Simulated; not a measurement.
# Na4In2Sb2, a composed functional: a self-consistent calculation at fixed positions

Program: an electronic-structure code (development build), plane waves with its own PAW datasets. The cell is a known structure type with other elements put in, then strained and with its atoms displaced. It was generated, and needn't be a real material.

## Input

Lengths are in Å, energies in eV and positions fractional. Keys for the starting density, mixing and convergence are left out.

```yaml
crystal:
  lattice:
    - [4.663289, 3.97091, -0.001174]
    - [4.668414, -3.976936, -0.021992]
    - [0.014393, -0.015208, -5.799868]
  atoms:
    - { symbol: Na, position: [0.724906, 0.995044, 0.773289] }
    - { symbol: Na, position: [0.313395, 0.063364, 0.237241] }
    - { symbol: Na, position: [0.963923, 0.680796, 0.259259] }
    - { symbol: Na, position: [0.052814, 0.308591, 0.752395] }
    - { symbol: In, position: [0.51537, 0.51241, 0.032085] }
    - { symbol: In, position: [0.507581, 0.529898, 0.558019] }
    - { symbol: Sb, position: [0.180061, 0.768234, 0.737483] }
    - { symbol: Sb, position: [0.756255, 0.233224, 0.195513] }
kpoints:
  mp_grid: { grid: [2, 2, 2], shift: [0, 0, 0] }
magnetization:
  spin_polarized: false
scf:
  occupations: { method: fermi_dirac }
hamiltonian:
  pseudopotentials: { kind: paw }
  xc:
    exchange: pbe
    correlation: pbe
    exx: { coeff: 0.253, omega: 0.175 }
basis:
  ecutwfc: 420
```

## Result

The hybrid ran on the mesh above. Its free energy and density were then corrected to a 3×3×3 mesh, by adding the change that a PBE run showed between the two meshes.

- Free energy: -30125.9348 eV per cell, -3765.7419 eV per atom (its zero depends on the PAW datasets)
- Valence electrons: 92
- k-points at the start of the run: 8
- Spin: not polarised

Electrons near each atom are the smooth valence density's integral over a sphere (radii in Å: Na 1.40, In 1.40, Sb 1.40). The spheres may overlap, only waves up to 11 Å⁻¹ are summed, and the values aren't ionic charges.

| Atom | Electrons |
|---|---|
| Na 1 | 8.32 |
| Na 2 | 8.23 |
| Na 3 | 8.25 |
| Na 4 | 8.28 |
| In 5 | 11.79 |
| In 6 | 11.60 |
| Sb 7 | 13.25 |
| Sb 8 | 13.41 |

Long-wave Fourier components of the smooth valence density, as its integral over the cell times exp(-iG·r), in electrons:

| h k l | d, Å | Re | Im |
|---|---|---|---|
| 0 1 0 | 6.054 | -9.89 | -0.11 |
| 1 0 0 | 6.047 | -4.95 | 2.63 |
| 0 0 1 | 5.800 | 5.26 | 2.40 |
| 1 1 0 | 4.666 | 26.1 | 2.79 |
| 0 1 1 | 4.203 | -9.97 | -6.62 |
| 1 0 -1 | 4.187 | -12.0 | 1.02 |
| 1 0 1 | 4.184 | 9.33 | 9.80 |
| 0 1 -1 | 4.173 | 13.0 | -5.91 |
| 1 -1 0 | 3.974 | -4.26 | -2.96 |
| 1 1 1 | 3.644 | -0.26 | 5.52 |
| 1 1 -1 | 3.627 | 5.79 | -4.26 |
| 1 -1 -1 | 3.286 | 19.0 | -1.82 |
| 1 -1 1 | 3.270 | -23.3 | 3.04 |
| 0 2 0 | 3.027 | -0.79 | -8.80 |

This state isn't known to be the ground state.
